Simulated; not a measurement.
# S2Rb3NaO8, r2SCAN: a self-consistent calculation at fixed positions

Program: an electronic-structure code (development build), plane waves with its own PAW datasets. The cell is a known structure type with other elements put in, then strained and with its atoms displaced. It was generated, and needn't be a real material.

## Input

Lengths are in Å, energies in eV and positions fractional. Keys for the starting density, mixing and convergence are left out.

```yaml
crystal:
  lattice:
    - [5.801815, 0.009215, 0.08204]
    - [-2.892928, 5.136505, -0.045424]
    - [0.104905, -0.006503, 7.620913]
  atoms:
    - { symbol: S, position: [0.31706, 0.714976, 0.288902] }
    - { symbol: S, position: [0.663154, 0.321717, 0.745462] }
    - { symbol: Rb, position: [0.320385, 0.687605, 0.826848] }
    - { symbol: Rb, position: [0.665507, 0.324134, 0.15379] }
    - { symbol: Rb, position: [0.022358, 0.017368, 0.491779] }
    - { symbol: Na, position: [0.961736, 0.999606, 0.985417] }
    - { symbol: O, position: [0.315319, 0.659535, 0.487803] }
    - { symbol: O, position: [0.685543, 0.337758, 0.531575] }
    - { symbol: O, position: [0.169988, 0.408476, 0.18993] }
    - { symbol: O, position: [0.638484, 0.856108, 0.191353] }
    - { symbol: O, position: [0.148335, 0.799011, 0.204972] }
    - { symbol: O, position: [0.335399, 0.183494, 0.78729] }
    - { symbol: O, position: [0.812089, 0.625643, 0.793436] }
    - { symbol: O, position: [0.80936, 0.208474, 0.796409] }
kpoints:
  mp_grid: { grid: [4, 4, 3], shift: [0.0, 0.5, 0.5] }
magnetization:
  spin_polarized: false
scf:
  occupations: { method: fermi_dirac }
  lower_state_search: "off"
hamiltonian:
  pseudopotentials: { kind: paw }
  xc: r2scan
basis:
  ecutwfc: 500
```

## Result

- Free energy: -17684.7882 eV per cell, -1263.1992 eV per atom (its zero depends on the PAW datasets)
- Energy extrapolated to zero smearing: -17684.7882 eV per cell
- Valence electrons: 96
- k-points at the start of the run: 24
- Spin: not polarised

Electrons near each atom are the smooth valence density's integral over a sphere (radii in Å: S 1.32, Rb 1.40, Na 1.40, O 0.95). The spheres may overlap, only waves up to 11 Å⁻¹ are summed, and the values aren't ionic charges.

| Atom | Electrons |
|---|---|
| S 1 | 7.95 |
| S 2 | 8.77 |
| Rb 3 | 7.51 |
| Rb 4 | 7.51 |
| Rb 5 | 7.47 |
| Na 6 | 8.32 |
| O 7 | 5.78 |
| O 8 | 5.73 |
| O 9 | 5.67 |
| O 10 | 5.62 |
| O 11 | 5.95 |
| O 12 | 5.69 |
| O 13 | 5.79 |
| O 14 | 6.10 |

Long-wave Fourier components of the smooth valence density, as its integral over the cell times exp(-iG·r), in electrons:

| h k l | d, Å | Re | Im |
|---|---|---|---|
| 0 0 1 | 7.619 | 6.09 | 2.02 |
| 0 1 0 | 5.141 | 0.39 | -0.21 |
| 1 0 0 | 5.059 | 3.40 | 0.94 |
| 1 -1 0 | 5.045 | -6.24 | 0.21 |
| 0 1 -1 | 4.265 | -5.74 | 0.96 |
| 1 0 1 | 4.261 | -4.22 | 2.68 |
| 0 1 1 | 4.258 | 15.0 | -1.39 |
| 1 -1 1 | 4.256 | 13.9 | 4.30 |
| 1 0 -1 | 4.169 | 12.4 | 4.99 |
| 1 -1 -1 | 4.159 | -5.58 | -0.45 |
| 0 0 2 | 3.809 | -13.4 | -0.62 |
| 1 0 2 | 3.078 | 13.1 | 3.39 |
| 1 -1 2 | 3.078 | 9.02 | 5.02 |
| 0 1 -2 | 3.063 | 13.3 | -3.30 |

This state isn't known to be the ground state.
